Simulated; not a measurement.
# IrSbMn, LDA: a self-consistent calculation at fixed positions

Program: an electronic-structure code (development build), plane waves with its own PAW datasets. The cell is a known structure type with other elements put in, at an estimated volume. It was generated, and needn't be a real material.

## Input

Lengths are in Å, energies in eV and positions fractional. Keys for the starting density, mixing and convergence are left out.

```yaml
crystal:
  lattice:
    - [0.0, 3.094881, 3.094881]
    - [3.094881, 0.0, 3.094881]
    - [3.094881, 3.094881, 0.0]
  atoms:
    - { symbol: Ir, position: [0.25, 0.25, 0.25] }
    - { symbol: Sb, position: [0.0, 0.0, 0.0] }
    - { symbol: Mn, position: [0.5, 0.5, 0.5] }
kpoints:
  mp_grid: { grid: [5, 5, 5], shift: [0.0, 0.0, 0.0] }
magnetization:
  spin_polarized: false
scf:
  occupations: { method: fermi_dirac }
  lower_state_search: "off"
hamiltonian:
  pseudopotentials: { kind: paw }
  xc: lda
basis:
  ecutwfc: 420
```

## Result

- Free energy: -21839.1817 eV per cell, -7279.7272 eV per atom (its zero depends on the PAW datasets)
- Energy extrapolated to zero smearing: -21839.0545 eV per cell
- Valence electrons: 47
- k-points at the start of the run: 10
- Spin: not polarised

Electrons near each atom are the smooth valence density's integral over a sphere (radii in Å: Ir 1.40, Sb 1.40, Mn 1.40). The spheres may overlap, only waves up to 11 Å⁻¹ are summed, and the values aren't ionic charges.

| Atom | Electrons |
|---|---|
| Ir 1 | 16.06 |
| Sb 2 | 13.24 |
| Mn 3 | 14.31 |

Long-wave Fourier components of the smooth valence density, as its integral over the cell times exp(-iG·r), in electrons:

| h k l | d, Å | Re | Im |
|---|---|---|---|
| 0 0 1 | 3.574 | -1.35 | -11.6 |
| 0 1 0 | 3.574 | -1.35 | -11.6 |
| 1 0 0 | 3.574 | -1.35 | -11.6 |
| 1 1 1 | 3.574 | -1.35 | 11.6 |
| 0 1 1 | 3.095 | 9.40 | 0.00 |
| 1 0 1 | 3.095 | 9.40 | 0.00 |
| 1 1 0 | 3.095 | 9.40 | 0.00 |
| 0 1 -1 | 2.188 | 21.3 | 0.00 |
| 1 0 -1 | 2.188 | 21.3 | 0.00 |
| 1 1 2 | 2.188 | 21.3 | 0.00 |
| 1 2 1 | 2.188 | 21.3 | 0.00 |
| 1 -1 0 | 2.188 | 21.3 | 0.00 |
| 2 1 1 | 2.188 | 21.3 | 0.00 |
| 0 1 2 | 1.866 | -1.61 | 4.84 |

This state isn't known to be the ground state.
